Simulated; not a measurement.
# Pd2ZnCd, PBE: a self-consistent calculation at fixed positions

Program: an electronic-structure code (development build), plane waves with its own PAW datasets. The cell is a known structure type with other elements put in, then strained and with its atoms displaced. It was generated, and needn't be a real material.

## Input

Lengths are in Å, energies in eV and positions fractional. Keys for the starting density, mixing and convergence are left out.

```yaml
crystal:
  lattice:
    - [2.777975, 0.0033, 0.003127]
    - [0.0033, 2.816157, 0.011506]
    - [0.007808, 0.028725, 7.014477]
  atoms:
    - { symbol: Pd, position: [0.50961, 0.505796, 0.22172] }
    - { symbol: Pd, position: [0.52154, 0.522786, 0.766275] }
    - { symbol: Zn, position: [0.98848, 0.991064, 0.99948] }
    - { symbol: Cd, position: [0.011734, 0.006546, 0.497287] }
kpoints:
  mp_grid: { grid: [6, 6, 3], shift: [0.0, 0.0, 0.0] }
magnetization:
  spin_polarized: false
scf:
  occupations: { method: fermi_dirac }
  lower_state_search: "off"
hamiltonian:
  pseudopotentials: { kind: paw }
  xc: pbe
basis:
  ecutwfc: 420
```

## Result

- Free energy: -25520.4106 eV per cell, -6380.1027 eV per atom (its zero depends on the PAW datasets)
- Energy extrapolated to zero smearing: -25520.3969 eV per cell
- Valence electrons: 68
- k-points at the start of the run: 56
- Spin: not polarised

Electrons near each atom are the smooth valence density's integral over a sphere (radii in Å: Pd 1.40, Zn 1.40, Cd 1.40). The spheres may overlap, only waves up to 11 Å⁻¹ are summed, and the values aren't ionic charges.

| Atom | Electrons |
|---|---|
| Pd 1 | 17.61 |
| Pd 2 | 17.59 |
| Zn 3 | 11.81 |
| Cd 4 | 19.12 |

Long-wave Fourier components of the smooth valence density, as its integral over the cell times exp(-iG·r), in electrons:

| h k l | d, Å | Re | Im |
|---|---|---|---|
| 0 0 1 | 7.014 | -2.68 | -0.10 |
| 0 0 2 | 3.507 | -1.06 | -1.33 |
| 0 1 0 | 2.816 | -1.01 | 1.92 |
| 1 0 0 | 2.778 | -0.98 | 1.79 |
| 0 1 1 | 2.621 | -8.35 | 0.96 |
| 0 1 -1 | 2.606 | -6.10 | 1.34 |
| 1 0 1 | 2.585 | -7.90 | 1.48 |
| 1 0 -1 | 2.581 | -6.32 | 1.91 |
| 0 0 3 | 2.338 | -11.1 | -1.34 |
| 0 1 2 | 2.205 | 33.2 | 0.13 |
| 0 1 -2 | 2.187 | 33.1 | -3.11 |
| 1 0 2 | 2.180 | 32.8 | -0.22 |
| 1 0 -2 | 2.175 | 32.8 | -3.43 |
| 1 1 0 | 1.980 | 29.6 | -2.94 |

This state isn't known to be the ground state.
